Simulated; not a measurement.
# Pb2Ag2Br2O2, PBE: a self-consistent calculation at fixed positions

Program: an electronic-structure code (development build), plane waves with its own PAW datasets. The cell is disordered. It was generated, and needn't be a real material.

## Input

Lengths are in Å, energies in eV and positions fractional. Keys for the starting density, mixing and convergence are left out.

```yaml
crystal:
  lattice:
    - [5.775265, 0.166561, 0.00638]
    - [0.125167, 5.866471, -0.299215]
    - [0.559607, 0.228729, 5.790027]
  atoms:
    - { symbol: Pb, position: [0.897634, 0.987151, 0.5339] }
    - { symbol: Pb, position: [0.15053, 0.205999, 0.955867] }
    - { symbol: Ag, position: [0.645194, 0.95437, 0.055998] }
    - { symbol: Ag, position: [0.404017, 0.748619, 0.591267] }
    - { symbol: Br, position: [0.118274, 0.70958, 0.109434] }
    - { symbol: Br, position: [0.435248, 0.247573, 0.468186] }
    - { symbol: O, position: [0.995119, 0.570906, 0.728234] }
    - { symbol: O, position: [0.037756, 0.391406, 0.382502] }
kpoints:
  mp_grid: { grid: [3, 3, 3], shift: [0.5, 0.5, 0.5] }
magnetization:
  spin_polarized: false
scf:
  occupations: { method: gaussian, width: 0.0351 }
  lower_state_search: "off"
hamiltonian:
  pseudopotentials: { kind: paw }
  xc: pbe
basis:
  ecutwfc: 420
```

## Result

- Free energy: -45687.9738 eV per cell, -5710.9967 eV per atom (its zero depends on the PAW datasets)
- Energy extrapolated to zero smearing: -45687.9708 eV per cell
- Valence electrons: 92
- k-points at the start of the run: 14
- Spin: not polarised

Electrons near each atom are the smooth valence density's integral over a sphere (radii in Å: Pb 1.40, Ag 1.40, Br 1.40, O 0.95). The spheres may overlap, only waves up to 11 Å⁻¹ are summed, and the values aren't ionic charges.

| Atom | Electrons |
|---|---|
| Pb 1 | 11.84 |
| Pb 2 | 11.82 |
| Ag 3 | 17.84 |
| Ag 4 | 17.78 |
| Br 5 | 5.97 |
| Br 6 | 5.98 |
| O 7 | 5.30 |
| O 8 | 5.32 |

Long-wave Fourier components of the smooth valence density, as its integral over the cell times exp(-iG·r), in electrons:

| h k l | d, Å | Re | Im |
|---|---|---|---|
| 0 1 0 | 5.867 | 19.8 | 10.2 |
| 0 0 1 | 5.793 | -4.62 | 6.09 |
| 1 0 0 | 5.742 | 1.76 | -5.56 |
| 1 0 1 | 4.296 | 8.26 | 5.59 |
| 1 1 0 | 4.213 | -11.5 | 3.05 |
| 0 1 -1 | 4.152 | 16.6 | -5.15 |
| 0 1 1 | 4.093 | 2.59 | -12.2 |
| 1 -1 0 | 4.003 | -6.54 | 29.8 |
| 1 0 -1 | 3.890 | -4.98 | 5.39 |
| 1 1 1 | 3.513 | -13.1 | 11.6 |
| 1 -1 1 | 3.421 | 1.00 | 0.62 |
| 1 1 -1 | 3.311 | -29.8 | 0.09 |
| 1 -1 -1 | 3.178 | 2.20 | -0.43 |
| 0 2 0 | 2.934 | -2.37 | 3.39 |

This state isn't known to be the ground state.
